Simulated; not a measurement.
# Ge8Li7Na, r2SCAN: a self-consistent calculation at fixed positions

Program: an electronic-structure code (development build), plane waves with its own PAW datasets. The cell is a crystal's, with a point defect. It was generated, and needn't be a real material.

## Input

Lengths are in Å, energies in eV and positions fractional. Keys for the starting density, mixing and convergence are left out.

```yaml
crystal:
  lattice:
    - [-0.043717, -0.053225, 6.038796]
    - [5.003148, -5.348183, 3.027424]
    - [4.851721, 5.153039, -3.101222]
  atoms:
    - { symbol: Ge, position: [0.572328, 0.204653, 0.059951] }
    - { symbol: Ge, position: [0.139864, 0.481109, 0.167351] }
    - { symbol: Ge, position: [0.168316, 0.33626, 0.388146] }
    - { symbol: Ge, position: [0.035401, 0.00718, 0.324308] }
    - { symbol: Ge, position: [0.393896, 0.830063, 0.870946] }
    - { symbol: Ge, position: [0.812146, 0.565867, 0.865205] }
    - { symbol: Ge, position: [0.793826, 0.664998, 0.502421] }
    - { symbol: Ge, position: [0.02622, 0.951654, 0.606564] }
    - { symbol: Li, position: [0.98367, 0.189727, 0.964192] }
    - { symbol: Li, position: [0.654342, 0.586412, 0.23467] }
    - { symbol: Li, position: [0.698836, 0.319606, 0.542505] }
    - { symbol: Li, position: [0.54809, 0.952861, 0.332971] }
    - { symbol: Na, position: [0.078311, 0.867941, 0.043949] }
    - { symbol: Li, position: [0.314146, 0.45132, 0.814213] }
    - { symbol: Li, position: [0.386701, 0.736914, 0.469728] }
    - { symbol: Li, position: [0.466286, 0.061157, 0.711687] }
kpoints:
  mp_grid: { grid: [4, 3, 3], shift: [0.5, 0.0, 0.0] }
magnetization:
  spin_polarized: false
scf:
  occupations: { method: fermi_dirac, width: 0.0884 }
  lower_state_search: "off"
hamiltonian:
  pseudopotentials: { kind: paw }
  xc: r2scan
basis:
  ecutwfc: 500
```

## Result

- Free energy: -37345.7611 eV per cell, -2334.1101 eV per atom (its zero depends on the PAW datasets)
- Energy extrapolated to zero smearing: -37345.7075 eV per cell
- Valence electrons: 142
- k-points at the start of the run: 18
- Spin: not polarised

Electrons near each atom are the smooth valence density's integral over a sphere (radii in Å: Ge 1.40, Li 1.40, Na 1.40). The spheres may overlap, only waves up to 11 Å⁻¹ are summed, and the values aren't ionic charges.

| Atom | Electrons |
|---|---|
| Ge 1 | 12.72 |
| Ge 2 | 13.14 |
| Ge 3 | 12.99 |
| Ge 4 | 13.00 |
| Ge 5 | 12.94 |
| Ge 6 | 12.90 |
| Ge 7 | 12.95 |
| Ge 8 | 13.10 |
| Li 9 | 2.53 |
| Li 10 | 3.16 |
| Li 11 | 2.45 |
| Li 12 | 2.64 |
| Na 13 | 8.59 |
| Li 14 | 2.50 |
| Li 15 | 3.02 |
| Li 16 | 2.60 |

Long-wave Fourier components of the smooth valence density, as its integral over the cell times exp(-iG·r), in electrons:

| h k l | d, Å | Re | Im |
|---|---|---|---|
| 0 1 0 | 7.307 | 2.66 | 10.3 |
| 0 0 1 | 7.030 | 1.93 | -10.0 |
| 1 1 -1 | 5.268 | -13.5 | 2.61 |
| 0 1 -1 | 5.220 | 14.8 | -7.40 |
| 1 0 0 | 5.187 | 24.8 | -6.60 |
| 1 0 -1 | 5.183 | -5.50 | 10.9 |
| 1 1 0 | 5.113 | -5.34 | -5.40 |
| 0 1 1 | 4.924 | -24.9 | 0.76 |
| 1 2 -1 | 3.719 | 6.40 | 6.35 |
| 1 -1 0 | 3.687 | 9.56 | -14.8 |
| 1 1 -2 | 3.669 | -33.5 | 21.0 |
| 0 2 0 | 3.653 | 12.4 | 9.27 |
| 1 -1 -1 | 3.630 | -48.8 | 0.74 |
| 1 2 0 | 3.608 | 71.9 | 2.92 |

This state isn't known to be the ground state.
